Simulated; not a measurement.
# B2Ru3Er, r2SCAN: a self-consistent calculation at fixed positions

Program: an electronic-structure code (development build), plane waves with its own PAW datasets. The cell is strained, with displaced atoms. It was generated, and needn't be a real material.

## Input

Lengths are in Å, energies in eV and positions fractional. Keys for the starting density, mixing and convergence are left out.

```yaml
crystal:
  lattice:
    - [2.585148, 4.667047, -0.166069]
    - [-2.724899, 4.747732, -0.103354]
    - [-0.03461, -0.085842, 3.031623]
  atoms:
    - { symbol: B, position: [0.33061, 0.339989, 0.006447] }
    - { symbol: B, position: [0.68138, 0.670962, 0.983322] }
    - { symbol: Ru, position: [0.491847, 0.508083, 0.513789], spin: 2.0 }
    - { symbol: Ru, position: [0.491227, 0.991494, 0.500057], spin: -2.0 }
    - { symbol: Ru, position: [0.9992, 0.50945, 0.517369], spin: 2.0 }
    - { symbol: Er, position: [0.019883, 0.983019, 0.026721], spin: -3.0 }
kpoints:
  mp_grid: { grid: [4, 4, 6], shift: [0.5, 0.0, 0.5] }
magnetization:
  spin_polarized: true
scf:
  occupations: { method: gaussian, width: 0.0247 }
hamiltonian:
  pseudopotentials: { kind: paw }
  xc: r2scan
basis:
  ecutwfc: 500
```

## Result

- Free energy: -30087.3920 eV per cell, -5014.5653 eV per atom (its zero depends on the PAW datasets)
- Energy extrapolated to zero smearing: -30087.3916 eV per cell
- Valence electrons: 76
- k-points at the start of the run: 48
- Spin: collinear
- Total spin moment of the cell: about -2.0 μB

Electrons near each atom are the smooth valence density's integral over a sphere (radii in Å: B 1.15, Ru 1.40, Er 1.40). The spheres may overlap, only waves up to 11 Å⁻¹ are summed, and the values aren't ionic charges. The spin moments are the program's own, from other spheres that don't overlap.

| Atom | Electrons | Spin moment, μB |
|---|---|---|
| B 1 | 3.23 | 0.00 |
| B 2 | 3.34 | 0.00 |
| Ru 3 | 15.63 | 0.29 |
| Ru 4 | 15.66 | 0.27 |
| Ru 5 | 15.78 | 0.32 |
| Er 6 | 19.99 | -2.99 |

Long-wave Fourier components of the smooth valence density, as its integral over the cell times exp(-iG·r), in electrons:

| h k l | d, Å | Re | Im |
|---|---|---|---|
| 1 1 0 | 4.700 | 2.88 | -0.86 |
| 0 1 0 | 4.684 | 2.84 | 4.12 |
| 1 0 0 | 4.561 | 3.06 | -3.45 |
| 0 0 1 | 3.027 | -12.1 | -0.40 |
| 1 2 0 | 2.736 | 6.82 | -1.07 |
| 2 1 0 | 2.662 | 6.43 | -0.79 |
| 1 -1 0 | 2.654 | 6.28 | -2.73 |
| 1 1 -1 | 2.614 | 19.9 | 2.75 |
| 1 0 -1 | 2.581 | 20.3 | 1.28 |
| 0 1 -1 | 2.551 | 19.5 | 3.79 |
| 0 1 1 | 2.534 | 19.4 | -3.71 |
| 1 1 1 | 2.481 | 19.1 | -2.05 |
| 1 0 1 | 2.467 | 18.7 | -2.59 |
| 2 2 0 | 2.350 | 32.9 | 0.49 |

This state isn't known to be the ground state. An open f shell has many self-consistent states, and a run often ends in a higher one.
